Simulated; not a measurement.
# NaF6P, PBE: a self-consistent calculation at fixed positions

Program: an electronic-structure code (development build), plane waves with its own PAW datasets. The cell is strained, with displaced atoms. It was generated, and needn't be a real material.

## Input

Lengths are in Å, energies in eV and positions fractional. Keys for the starting density, mixing and convergence are left out.

```yaml
crystal:
  lattice:
    - [-0.060829, 3.871665, 3.685841]
    - [3.861762, -0.08926, 3.714272]
    - [3.798642, 3.836977, -0.026141]
  atoms:
    - { symbol: Na, position: [0.522179, 0.494172, 0.49972] }
    - { symbol: F, position: [0.796155, 0.203613, 0.20167] }
    - { symbol: F, position: [0.207078, 0.790635, 0.214609] }
    - { symbol: F, position: [0.219803, 0.810787, 0.776008] }
    - { symbol: F, position: [0.803371, 0.208155, 0.8008] }
    - { symbol: F, position: [0.192146, 0.21776, 0.804563] }
    - { symbol: F, position: [0.787275, 0.802099, 0.207824] }
    - { symbol: P, position: [0.984039, 0.017339, 0.003133] }
kpoints:
  mp_grid: { grid: [4, 4, 4], shift: [0.0, 0.0, 0.0] }
magnetization:
  spin_polarized: false
scf:
  occupations: { method: fermi_dirac, width: 0.0598 }
  lower_state_search: "off"
hamiltonian:
  pseudopotentials: { kind: paw }
  xc: pbe
basis:
  ecutwfc: 420
```

## Result

- Free energy: -7096.1132 eV per cell, -887.0141 eV per atom (its zero depends on the PAW datasets)
- Energy extrapolated to zero smearing: -7096.1132 eV per cell
- Valence electrons: 56
- k-points at the start of the run: 36
- Spin: not polarised

Electrons near each atom are the smooth valence density's integral over a sphere (radii in Å: Na 1.40, F 0.96, P 1.39). The spheres may overlap, only waves up to 11 Å⁻¹ are summed, and the values aren't ionic charges.

| Atom | Electrons |
|---|---|
| Na 1 | 8.39 |
| F 2 | 6.97 |
| F 3 | 6.80 |
| F 4 | 6.81 |
| F 5 | 6.96 |
| F 6 | 6.94 |
| F 7 | 6.92 |
| P 8 | 12.96 |

Long-wave Fourier components of the smooth valence density, as its integral over the cell times exp(-iG·r), in electrons:

| h k l | d, Å | Re | Im |
|---|---|---|---|
| 0 1 0 | 4.480 | 5.84 | -0.84 |
| 1 0 0 | 4.436 | 5.62 | 1.14 |
| 0 0 1 | 4.387 | 5.12 | -0.16 |
| 1 1 1 | 4.347 | 6.28 | 0.14 |
| 1 0 1 | 3.897 | 23.5 | 0.57 |
| 0 1 1 | 3.859 | 23.3 | -2.02 |
| 1 1 0 | 3.713 | 22.9 | -2.26 |
| 1 -1 0 | 2.787 | 0.21 | 0.84 |
| 0 1 -1 | 2.708 | 0.06 | -1.34 |
| 1 1 2 | 2.699 | 0.47 | -0.78 |
| 1 2 1 | 2.676 | 0.73 | 0.11 |
| 1 0 -1 | 2.675 | 0.12 | -0.37 |
| 2 1 1 | 2.669 | 0.40 | -1.52 |
| 1 -1 1 | 2.368 | -6.43 | 2.27 |

This state isn't known to be the ground state.
